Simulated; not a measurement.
# Tl2O9SbNb2, RPBE: a self-consistent calculation at fixed positions

Program: an electronic-structure code (development build), plane waves with its own PAW datasets. The cell is a known structure type with other elements put in, at an estimated volume. It was generated, and needn't be a real material.

## Input

Lengths are in Å, energies in eV and positions fractional. Keys for the starting density, mixing and convergence are left out.

```yaml
crystal:
  lattice:
    - [-2.719049, 2.724495, 0.0]
    - [2.719049, 0.0, 12.639715]
    - [2.719049, 2.724495, 0.0]
  atoms:
    - { symbol: Tl, position: [0.202, 0.404, 0.798] }
    - { symbol: Tl, position: [0.798, 0.596, 0.202] }
    - { symbol: O, position: [0.25, 0.5, 0.25] }
    - { symbol: O, position: [0.5, 0.0, 0.5] }
    - { symbol: Sb, position: [0.0, 0.0, 0.0] }
    - { symbol: O, position: [0.088, 0.176, 0.412] }
    - { symbol: O, position: [0.412, 0.824, 0.088] }
    - { symbol: Nb, position: [0.412, 0.824, 0.588] }
    - { symbol: Nb, position: [0.588, 0.176, 0.412] }
    - { symbol: O, position: [0.324, 0.648, 0.676] }
    - { symbol: O, position: [0.676, 0.352, 0.324] }
    - { symbol: O, position: [0.912, 0.824, 0.588] }
    - { symbol: O, position: [0.588, 0.176, 0.912] }
    - { symbol: O, position: [0.75, 0.5, 0.75] }
kpoints:
  mp_grid: { grid: [5, 2, 5], shift: [0.5, 0.5, 0.5] }
magnetization:
  spin_polarized: false
scf:
  occupations: { method: fermi_dirac }
  lower_state_search: "off"
hamiltonian:
  pseudopotentials: { kind: paw }
  xc: rpbe
basis:
  ecutwfc: 420
```

## Result

- Free energy: -43646.1240 eV per cell, -3117.5803 eV per atom (its zero depends on the PAW datasets)
- Energy extrapolated to zero smearing: -43646.0410 eV per cell
- Valence electrons: 121
- k-points at the start of the run: 15
- Spin: not polarised

Electrons near each atom are the smooth valence density's integral over a sphere (radii in Å: Tl 1.40, O 0.95, Sb 1.40, Nb 1.40). The spheres may overlap, only waves up to 11 Å⁻¹ are summed, and the values aren't ionic charges.

| Atom | Electrons |
|---|---|
| Tl 1 | 11.15 |
| Tl 2 | 11.15 |
| O 3 | 5.57 |
| O 4 | 5.59 |
| Sb 5 | 12.66 |
| O 6 | 5.80 |
| O 7 | 5.80 |
| Nb 8 | 12.05 |
| Nb 9 | 12.05 |
| O 10 | 5.44 |
| O 11 | 5.44 |
| O 12 | 5.80 |
| O 13 | 5.80 |
| O 14 | 5.57 |

Long-wave Fourier components of the smooth valence density, as its integral over the cell times exp(-iG·r), in electrons:

| h k l | d, Å | Re | Im |
|---|---|---|---|
| 0 1 0 | 12.640 | 2.50 | 0.00 |
| 0 2 0 | 6.320 | 7.97 | 0.00 |
| 0 3 0 | 4.213 | -18.0 | 0.00 |
| 0 0 1 | 3.805 | -8.26 | 0.00 |
| 0 1 1 | 3.805 | -8.26 | 0.00 |
| 1 0 0 | 3.805 | -8.26 | 0.00 |
| 1 -1 0 | 3.805 | -8.26 | 0.00 |
| 0 1 -1 | 3.501 | 3.41 | 0.00 |
| 0 2 1 | 3.501 | 3.41 | 0.00 |
| 1 1 0 | 3.501 | 3.41 | 0.00 |
| 1 -2 0 | 3.501 | 3.41 | 0.00 |
| 0 4 0 | 3.160 | -4.89 | 0.00 |
| 0 2 -1 | 3.063 | 24.4 | 0.00 |
| 0 3 1 | 3.063 | 24.4 | 0.00 |

This state isn't known to be the ground state.
